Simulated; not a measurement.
# Bi2, PBE: a self-consistent calculation at fixed positions

Program: an electronic-structure code (development build), plane waves with its own PAW datasets. The system is an isolated atom, molecule or cluster in a periodic box.

## Input

Lengths are in Å, energies in eV and positions fractional. Keys for the starting density, mixing and convergence are left out.

```yaml
crystal:
  lattice:
    - [9.974497, 0.0, 0.0]
    - [0.0, 12.092224, 0.0]
    - [0.0, 0.0, 13.331382]
  atoms:
    - { symbol: Bi, position: [0.001877, 0.027196, 0.034319] }
    - { symbol: Bi, position: [0.895675, 0.179431, 0.916705] }
kpoints:
  mp_grid: { grid: [1, 1, 1], shift: [0.0, 0.0, 0.0] }
magnetization:
  spin_polarized: false
scf:
  occupations: { method: fermi_dirac }
  lower_state_search: "off"
hamiltonian:
  pseudopotentials: { kind: paw }
  xc: pbe
basis:
  ecutwfc: 420
```

## Result

- Free energy: -24790.8903 eV per cell, -12395.4451 eV per atom (its zero depends on the PAW datasets)
- Energy extrapolated to zero smearing: -24790.8901 eV per cell
- Valence electrons: 30
- k-points at the start of the run: 1
- Spin: not polarised

Electrons near each atom are the smooth valence density's integral over a sphere (radii in Å: Bi 1.40). The spheres may overlap, only waves up to 11 Å⁻¹ are summed, and the values aren't ionic charges.

| Atom | Electrons |
|---|---|
| Bi 1 | 12.82 |
| Bi 2 | 12.82 |

Long-wave Fourier components of the smooth valence density, as its integral over the cell times exp(-iG·r), in electrons:

| h k l | d, Å | Re | Im |
|---|---|---|---|
| 0 0 1 | 13.331 | 26.6 | 4.12 |
| 0 1 0 | 12.092 | 20.2 | -15.4 |
| 1 0 0 | 9.975 | 25.1 | 8.36 |
| 0 1 1 | 8.957 | 24.1 | -13.0 |
| 0 1 -1 | 8.957 | 12.7 | -13.2 |
| 1 0 1 | 7.987 | 18.3 | 9.43 |
| 1 0 -1 | 7.987 | 26.5 | 4.50 |
| 1 1 0 | 7.695 | 25.0 | -8.50 |
| 1 -1 0 | 7.695 | 10.4 | 15.2 |
| 0 0 2 | 6.666 | 18.2 | 5.78 |
| 1 1 1 | 6.664 | 24.7 | -4.33 |
| 1 1 -1 | 6.664 | 19.9 | -10.4 |
| 1 -1 1 | 6.664 | 4.29 | 8.97 |
| 1 -1 -1 | 6.664 | 15.9 | 17.0 |

This state isn't known to be the ground state.
